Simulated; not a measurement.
# CsZn4As4, r2SCAN: a self-consistent calculation at fixed positions

Program: an electronic-structure code (development build), plane waves with its own PAW datasets. The cell is a crystal's, with a point defect. It was generated, and needn't be a real material.

## Input

Lengths are in Å, energies in eV and positions fractional. Keys for the starting density, mixing and convergence are left out.

```yaml
crystal:
  lattice:
    - [4.356323, 0.007729, 0.000774]
    - [0.007729, 4.376698, 0.009339]
    - [0.001958, 0.023624, 10.980406]
  atoms:
    - { symbol: Cs, position: [0.994421, 0.975293, 0.493315] }
    - { symbol: Zn, position: [0.029757, 0.480121, 0.15465] }
    - { symbol: Zn, position: [0.512755, 0.037065, 0.155056] }
    - { symbol: Zn, position: [0.958739, 0.560809, 0.834977] }
    - { symbol: Zn, position: [0.508828, 0.017057, 0.845511] }
    - { symbol: As, position: [0.462312, 0.458374, 0.262653] }
    - { symbol: As, position: [0.491816, 0.455647, 0.742443] }
    - { symbol: As, position: [0.969291, 0.967337, 0.01458] }
    - { symbol: As, position: [0.6088, 0.621066, 0.988898] }
kpoints:
  mp_grid: { grid: [4, 4, 2], shift: [0.5, 0.5, 0.0] }
magnetization:
  spin_polarized: false
scf:
  occupations: { method: fermi_dirac }
  lower_state_search: "off"
hamiltonian:
  pseudopotentials: { kind: paw }
  xc: r2scan
basis:
  ecutwfc: 500
```

## Result

- Free energy: -38444.9492 eV per cell, -4271.6610 eV per atom (its zero depends on the PAW datasets)
- Energy extrapolated to zero smearing: -38444.8831 eV per cell
- Valence electrons: 117
- k-points at the start of the run: 16
- Spin: not polarised

Electrons near each atom are the smooth valence density's integral over a sphere (radii in Å: Cs 1.40, Zn 1.40, As 1.40). The spheres may overlap, only waves up to 11 Å⁻¹ are summed, and the values aren't ionic charges.

| Atom | Electrons |
|---|---|
| Cs 1 | 6.67 |
| Zn 2 | 11.40 |
| Zn 3 | 11.45 |
| Zn 4 | 11.49 |
| Zn 5 | 11.51 |
| As 6 | 14.34 |
| As 7 | 14.30 |
| As 8 | 14.44 |
| As 9 | 14.55 |

Long-wave Fourier components of the smooth valence density, as its integral over the cell times exp(-iG·r), in electrons:

| h k l | d, Å | Re | Im |
|---|---|---|---|
| 0 0 1 | 10.980 | 44.4 | -0.27 |
| 0 0 2 | 5.490 | -10.8 | 0.24 |
| 0 1 0 | 4.377 | -15.1 | 4.16 |
| 1 0 0 | 4.356 | -17.1 | 8.68 |
| 0 1 1 | 4.072 | -4.59 | 8.14 |
| 0 1 -1 | 4.060 | 5.83 | 11.0 |
| 1 0 1 | 4.050 | -7.38 | 8.77 |
| 1 0 -1 | 4.049 | 4.47 | 12.8 |
| 0 0 3 | 3.660 | -14.1 | -3.07 |
| 0 1 2 | 3.429 | 22.6 | 13.8 |
| 0 1 -2 | 3.415 | 33.6 | 18.1 |
| 1 0 2 | 3.413 | 22.8 | 7.03 |
| 1 0 -2 | 3.412 | 30.0 | 15.3 |
| 1 1 0 | 3.093 | -0.82 | 8.29 |

This state isn't known to be the ground state.
